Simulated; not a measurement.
# NiSb, PBE: a self-consistent calculation at fixed positions

Program: an electronic-structure code (development build), plane waves with its own PAW datasets. The system is an isolated atom, molecule or cluster in a periodic box.

## Input

Lengths are in Å, energies in eV and positions fractional. Keys for the starting density, mixing and convergence are left out.

```yaml
crystal:
  lattice:
    - [13.490247, 0.0, 0.0]
    - [0.0, 9.725032, 0.0]
    - [0.0, 0.0, 10.100681]
  atoms:
    - { symbol: Ni, position: [0.823202, 0.857477, 0.136764] }
    - { symbol: Sb, position: [0.018777, 0.787968, 0.253684] }
kpoints:
  mp_grid: { grid: [1, 1, 1], shift: [0.0, 0.0, 0.0] }
magnetization:
  spin_polarized: false
scf:
  occupations: { method: fermi_dirac }
  lower_state_search: "off"
hamiltonian:
  pseudopotentials: { kind: paw }
  xc: pbe
basis:
  ecutwfc: 420
```

## Result

- Free energy: -12317.9647 eV per cell, -6158.9824 eV per atom (its zero depends on the PAW datasets)
- Energy extrapolated to zero smearing: -12317.7613 eV per cell
- Valence electrons: 33
- k-points at the start of the run: 1
- Spin: not polarised

Electrons near each atom are the smooth valence density's integral over a sphere (radii in Å: Ni 1.38, Sb 1.40). The spheres may overlap, only waves up to 11 Å⁻¹ are summed, and the values aren't ionic charges.

| Atom | Electrons |
|---|---|
| Ni 1 | 16.86 |
| Sb 2 | 12.80 |

Long-wave Fourier components of the smooth valence density, as its integral over the cell times exp(-iG·r), in electrons:

| h k l | d, Å | Re | Im |
|---|---|---|---|
| 1 0 0 | 13.490 | 22.3 | 14.1 |
| 0 0 1 | 10.101 | 11.0 | -27.4 |
| 0 1 0 | 9.725 | 14.2 | 27.3 |
| 1 0 1 | 8.085 | 14.8 | -9.41 |
| 1 0 -1 | 8.085 | -5.34 | 29.4 |
| 1 1 0 | 7.889 | -2.42 | 28.3 |
| 1 -1 0 | 7.889 | 18.4 | -9.97 |
| 0 1 1 | 7.006 | 29.7 | -2.84 |
| 0 1 -1 | 7.006 | -16.2 | 19.5 |
| 2 0 0 | 6.745 | 2.72 | 10.5 |
| 1 1 1 | 6.217 | 18.9 | 10.4 |
| 1 1 -1 | 6.217 | -28.2 | 8.75 |
| 1 -1 1 | 6.217 | 0.42 | -11.4 |
| 1 -1 -1 | 6.217 | 20.7 | 16.4 |

This state isn't known to be the ground state.
